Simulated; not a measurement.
# Bi4Pb2CdS9, r2SCAN: a self-consistent calculation at fixed positions

Program: an electronic-structure code (development build), plane waves with its own PAW datasets. The cell is strained, with displaced atoms. It was generated, and needn't be a real material.

## Input

Lengths are in Å, energies in eV and positions fractional. Keys for the starting density, mixing and convergence are left out.

```yaml
crystal:
  lattice:
    - [-0.029832, 3.876933, -0.029284]
    - [6.341843, -1.987391, 0.015438]
    - [2.496147, 0.089661, -14.614242]
  atoms:
    - { symbol: Bi, position: [0.685461, 0.480002, 0.858497] }
    - { symbol: Bi, position: [0.263509, 0.52838, 0.132927] }
    - { symbol: Bi, position: [0.264971, 0.679982, 0.573011] }
    - { symbol: Bi, position: [0.661799, 0.328332, 0.436439] }
    - { symbol: Pb, position: [0.065053, 0.123192, 0.678717] }
    - { symbol: Pb, position: [0.016855, 0.952626, 0.329329] }
    - { symbol: Cd, position: [0.997096, 0.968229, 0.017338] }
    - { symbol: S, position: [0.665703, 0.295631, 0.034158] }
    - { symbol: S, position: [0.362587, 0.726369, 0.959141] }
    - { symbol: S, position: [0.067774, 0.212707, 0.860866] }
    - { symbol: S, position: [0.93384, 0.7877, 0.152014] }
    - { symbol: S, position: [0.936355, 0.96529, 0.515199] }
    - { symbol: S, position: [0.711368, 0.410828, 0.609204] }
    - { symbol: S, position: [0.393191, 0.562041, 0.377908] }
    - { symbol: S, position: [0.362983, 0.807897, 0.732939] }
    - { symbol: S, position: [0.548435, 0.128784, 0.277347] }
kpoints:
  mp_grid: { grid: [5, 3, 2], shift: [0.5, 0.5, 0.0] }
magnetization:
  spin_polarized: false
scf:
  occupations: { method: methfessel_paxton, width: 0.0203 }
  lower_state_search: "off"
hamiltonian:
  pseudopotentials: { kind: paw }
  xc: r2scan
basis:
  ecutwfc: 500
```

## Result

- Free energy: -89906.8522 eV per cell, -5619.1783 eV per atom (its zero depends on the PAW datasets)
- Energy extrapolated to zero smearing: -89906.8522 eV per cell
- Valence electrons: 162
- k-points at the start of the run: 16
- Spin: not polarised

Electrons near each atom are the smooth valence density's integral over a sphere (radii in Å: Bi 1.40, Pb 1.40, Cd 1.40, S 1.32). The spheres may overlap, only waves up to 11 Å⁻¹ are summed, and the values aren't ionic charges.

| Atom | Electrons |
|---|---|
| Bi 1 | 12.71 |
| Bi 2 | 12.72 |
| Bi 3 | 12.93 |
| Bi 4 | 12.98 |
| Pb 5 | 12.03 |
| Pb 6 | 12.42 |
| Cd 7 | 18.97 |
| S 8 | 5.29 |
| S 9 | 5.33 |
| S 10 | 5.44 |
| S 11 | 5.68 |
| S 12 | 5.43 |
| S 13 | 5.62 |
| S 14 | 5.55 |
| S 15 | 5.31 |
| S 16 | 5.74 |

Long-wave Fourier components of the smooth valence density, as its integral over the cell times exp(-iG·r), in electrons:

| h k l | d, Å | Re | Im |
|---|---|---|---|
| 0 0 1 | 14.613 | 2.04 | -0.32 |
| 0 0 2 | 7.307 | 19.8 | -4.10 |
| 0 1 0 | 6.236 | 2.78 | 1.33 |
| 0 1 1 | 6.120 | 7.25 | 0.08 |
| 0 1 -1 | 5.416 | -1.18 | 10.3 |
| 0 1 2 | 5.195 | 12.9 | 3.20 |
| 0 0 3 | 4.871 | 14.6 | -5.11 |
| 0 1 -2 | 4.392 | -12.9 | 5.33 |
| 0 1 3 | 4.197 | 31.9 | -3.15 |
| 1 -1 0 | 3.720 | 17.7 | -6.16 |
| 1 0 0 | 3.683 | 18.1 | -4.91 |
| 0 0 4 | 3.653 | -11.8 | -9.25 |
| 1 -1 -1 | 3.637 | 16.8 | 3.77 |
| 1 0 1 | 3.627 | 9.40 | -0.03 |

This state isn't known to be the ground state.
